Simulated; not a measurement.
# NaF4, a composed functional: a self-consistent calculation at fixed positions

Program: an electronic-structure code (development build), plane waves with its own PAW datasets. The system is an isolated atom, molecule or cluster in a periodic box.

## Input

Lengths are in Å, energies in eV and positions fractional. Keys for the starting density, mixing and convergence are left out.

```yaml
crystal:
  lattice:
    - [11.136457, 0.0, 0.0]
    - [0.0, 10.651357, 0.0]
    - [0.0, 0.0, 11.84421]
  atoms:
    - { symbol: Na, position: [0.492859057, 0.490778396, 0.505076623] }
    - { symbol: F, position: [0.403385546, 0.406781135, 0.349399247] }
    - { symbol: F, position: [0.628395449, 0.611471297, 0.384575443] }
    - { symbol: F, position: [0.585845649, 0.596066849, 0.650600753] }
    - { symbol: F, position: [0.371604551, 0.388528703, 0.618042199] }
kpoints:
  mp_grid: { grid: [1, 1, 1], shift: [0.0, 0.0, 0.0] }
magnetization:
  spin_polarized: false
scf:
  occupations: { method: fermi_dirac, width: 0.0313 }
  lower_state_search: "off"
hamiltonian:
  pseudopotentials: { kind: paw }
  xc: { exchange: r2scan, correlation: pbe }
basis:
  ecutwfc: 500
```

## Result

- Free energy: -4715.4963 eV per cell, -943.0993 eV per atom (its zero depends on the PAW datasets)
- Energy extrapolated to zero smearing: -4715.4018 eV per cell
- Valence electrons: 37
- k-points at the start of the run: 1
- Spin: not polarised

Electrons near each atom are the smooth valence density's integral over a sphere (radii in Å: Na 1.40, F 0.96). The spheres may overlap, only waves up to 11 Å⁻¹ are summed, and the values aren't ionic charges.

| Atom | Electrons |
|---|---|
| Na 1 | 8.27 |
| F 2 | 6.41 |
| F 3 | 6.39 |
| F 4 | 6.40 |
| F 5 | 6.42 |

Long-wave Fourier components of the smooth valence density, as its integral over the cell times exp(-iG·r), in electrons:

| h k l | d, Å | Re | Im |
|---|---|---|---|
| 0 0 1 | 11.844 | -26.9 | 0.36 |
| 1 0 0 | 11.136 | -29.6 | -0.79 |
| 0 1 0 | 10.651 | -30.4 | -0.39 |
| 1 0 1 | 8.113 | 22.5 | 0.02 |
| 1 0 -1 | 8.113 | 21.2 | 1.08 |
| 0 1 1 | 7.920 | 22.2 | 0.09 |
| 0 1 -1 | 7.920 | 22.8 | 0.64 |
| 1 1 0 | 7.697 | 14.2 | 0.98 |
| 1 -1 0 | 7.697 | 35.3 | 0.49 |
| 1 1 1 | 6.454 | -10.5 | -0.33 |
| 1 1 -1 | 6.454 | -12.6 | -1.34 |
| 1 -1 1 | 6.454 | -26.9 | 0.11 |
| 1 -1 -1 | 6.454 | -24.5 | -0.57 |
| 0 0 2 | 5.922 | 4.97 | -0.54 |

This state isn't known to be the ground state.
